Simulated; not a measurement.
# Te4Zr2, PBE: a self-consistent calculation at fixed positions

Program: an electronic-structure code (development build), plane waves with its own PAW datasets. The cell is a known structure type with other elements put in, at an estimated volume. It was generated, and needn't be a real material.

## Input

Lengths are in Å, energies in eV and positions fractional. Keys for the starting density, mixing and convergence are left out.

```yaml
crystal:
  lattice:
    - [0.0, 4.458735, 4.458735]
    - [4.458735, 0.0, 4.458735]
    - [4.458735, 4.458735, 0.0]
  atoms:
    - { symbol: Te, position: [0.625, 0.625, 0.625] }
    - { symbol: Te, position: [0.125, 0.625, 0.625] }
    - { symbol: Te, position: [0.625, 0.625, 0.125] }
    - { symbol: Te, position: [0.625, 0.125, 0.625] }
    - { symbol: Zr, position: [0.0, 0.0, 0.0] }
    - { symbol: Zr, position: [0.25, 0.25, 0.25] }
kpoints:
  mp_grid: { grid: [4, 4, 4], shift: [0.0, 0.0, 0.0] }
magnetization:
  spin_polarized: false
scf:
  occupations: { method: gaussian, width: 0.0952 }
  lower_state_search: "off"
hamiltonian:
  pseudopotentials: { kind: paw }
  xc: pbe
basis:
  ecutwfc: 420
```

## Result

- Free energy: -36283.2954 eV per cell, -6047.2159 eV per atom (its zero depends on the PAW datasets)
- Energy extrapolated to zero smearing: -36283.2666 eV per cell
- Valence electrons: 88
- k-points at the start of the run: 8
- Spin: not polarised

Electrons near each atom are the smooth valence density's integral over a sphere (radii in Å: Te 1.40, Zr 1.40). The spheres may overlap, only waves up to 11 Å⁻¹ are summed, and the values aren't ionic charges.

| Atom | Electrons |
|---|---|
| Te 1 | 13.99 |
| Te 2 | 13.99 |
| Te 3 | 13.99 |
| Te 4 | 13.99 |
| Zr 5 | 9.67 |
| Zr 6 | 9.67 |

Long-wave Fourier components of the smooth valence density, as the integral over the cell of the density times exp(-iG·r), in electrons:

| h k l | d, Å | Re | Im |
|---|---|---|---|
| 0 0 1 | 5.149 | -9.32 | 9.32 |
| 0 1 0 | 5.149 | -9.32 | 9.32 |
| 1 0 0 | 5.149 | -9.32 | 9.32 |
| 1 1 1 | 5.149 | -9.32 | -9.32 |
| 1 2 1 | 3.153 | 12.2 | 0.00 |
| 2 1 1 | 3.153 | 12.2 | 0.00 |
| 0 1 -1 | 3.153 | 12.2 | 0.00 |
| 1 0 -1 | 3.153 | 12.2 | 0.00 |
| 1 1 2 | 3.153 | 12.2 | 0.00 |
| 1 -1 0 | 3.153 | 12.2 | 0.00 |
| 1 1 -1 | 2.689 | 17.0 | -17.0 |
| 1 2 0 | 2.689 | 17.0 | 17.0 |
| 1 2 2 | 2.689 | 17.0 | -17.0 |
| 2 1 0 | 2.689 | 17.0 | 17.0 |

This state isn't known to be the ground state.
